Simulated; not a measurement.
# Sm2Se6Eu2, r2SCAN: a self-consistent calculation at fixed positions

Program: an electronic-structure code (development build), plane waves with its own PAW datasets. The cell is a known structure type with other elements put in, at an estimated volume. It was generated, and needn't be a real material.

## Input

Lengths are in Å, energies in eV and positions fractional. Keys for the starting density, mixing and convergence are left out.

```yaml
crystal:
  lattice:
    - [4.064313, 0.0, 0.0]
    - [2.032157, -6.661468, 0.0]
    - [0.0, 0.0, -10.073938]
  atoms:
    - { symbol: Sm, position: [0.7494, 0.5012, 0.75] }
    - { symbol: Sm, position: [0.2506, 0.4988, 0.25] }
    - { symbol: Se, position: [0.35482, 0.29036, 0.93481] }
    - { symbol: Se, position: [0.64518, 0.70964, 0.43481] }
    - { symbol: Se, position: [0.64518, 0.70964, 0.06519] }
    - { symbol: Se, position: [0.35482, 0.29036, 0.56519] }
    - { symbol: Se, position: [0.09061, 0.81878, 0.75] }
    - { symbol: Se, position: [0.90939, 0.18122, 0.25] }
    - { symbol: Eu, position: [0.0, 0.0, 0.0] }
    - { symbol: Eu, position: [0.0, 0.0, 0.5] }
kpoints:
  mp_grid: { grid: [5, 3, 2], shift: [0.0, 0.5, 0.0] }
magnetization:
  spin_polarized: false
scf:
  occupations: { method: cold, width: 0.0591 }
hamiltonian:
  pseudopotentials: { kind: paw }
  xc: r2scan
basis:
  ecutwfc: 500
```

## Result

- Free energy: -66940.7062 eV per cell, -6694.0706 eV per atom (its zero depends on the PAW datasets)
- Energy extrapolated to zero smearing: -66940.7110 eV per cell
- Valence electrons: 162
- k-points at the start of the run: 16 (the crystal's symmetry wasn't imposed)
- Spin: not polarised

Electrons near each atom are the smooth valence density's integral over a sphere (radii in Å: Sm 1.40, Se 1.40, Eu 1.40). The spheres may overlap, only waves up to 11 Å⁻¹ are summed, and the values aren't ionic charges.

| Atom | Electrons |
|---|---|
| Sm 1 | 13.56 |
| Sm 2 | 13.56 |
| Se 3 | 15.11 |
| Se 4 | 15.10 |
| Se 5 | 15.11 |
| Se 6 | 15.10 |
| Se 7 | 15.19 |
| Se 8 | 15.19 |
| Eu 9 | 14.68 |
| Eu 10 | 14.68 |

Long-wave Fourier components of the smooth valence density, as its integral over the cell times exp(-iG·r), in electrons:

| h k l | d, Å | Re | Im |
|---|---|---|---|
| 0 1 0 | 6.662 | -0.35 | 0.00 |
| 0 1 1 | 5.556 | -4.12 | 0.00 |
| 0 1 -1 | 5.556 | 4.12 | 0.00 |
| 0 0 2 | 5.037 | 12.1 | 0.00 |
| 0 1 2 | 4.018 | 25.8 | 0.00 |
| 0 1 -2 | 4.018 | 25.8 | 0.00 |
| 1 1 0 | 3.887 | 13.4 | 0.00 |
| 1 0 0 | 3.887 | 13.4 | 0.00 |
| 1 1 1 | 3.627 | -8.48 | 0.00 |
| 1 1 -1 | 3.627 | 8.48 | 0.00 |
| 1 0 1 | 3.627 | 8.48 | 0.00 |
| 1 0 -1 | 3.627 | -8.48 | 0.00 |
| 0 2 0 | 3.331 | -16.2 | 0.00 |
| 0 2 1 | 3.162 | -25.7 | 0.00 |

This state isn't known to be the ground state.
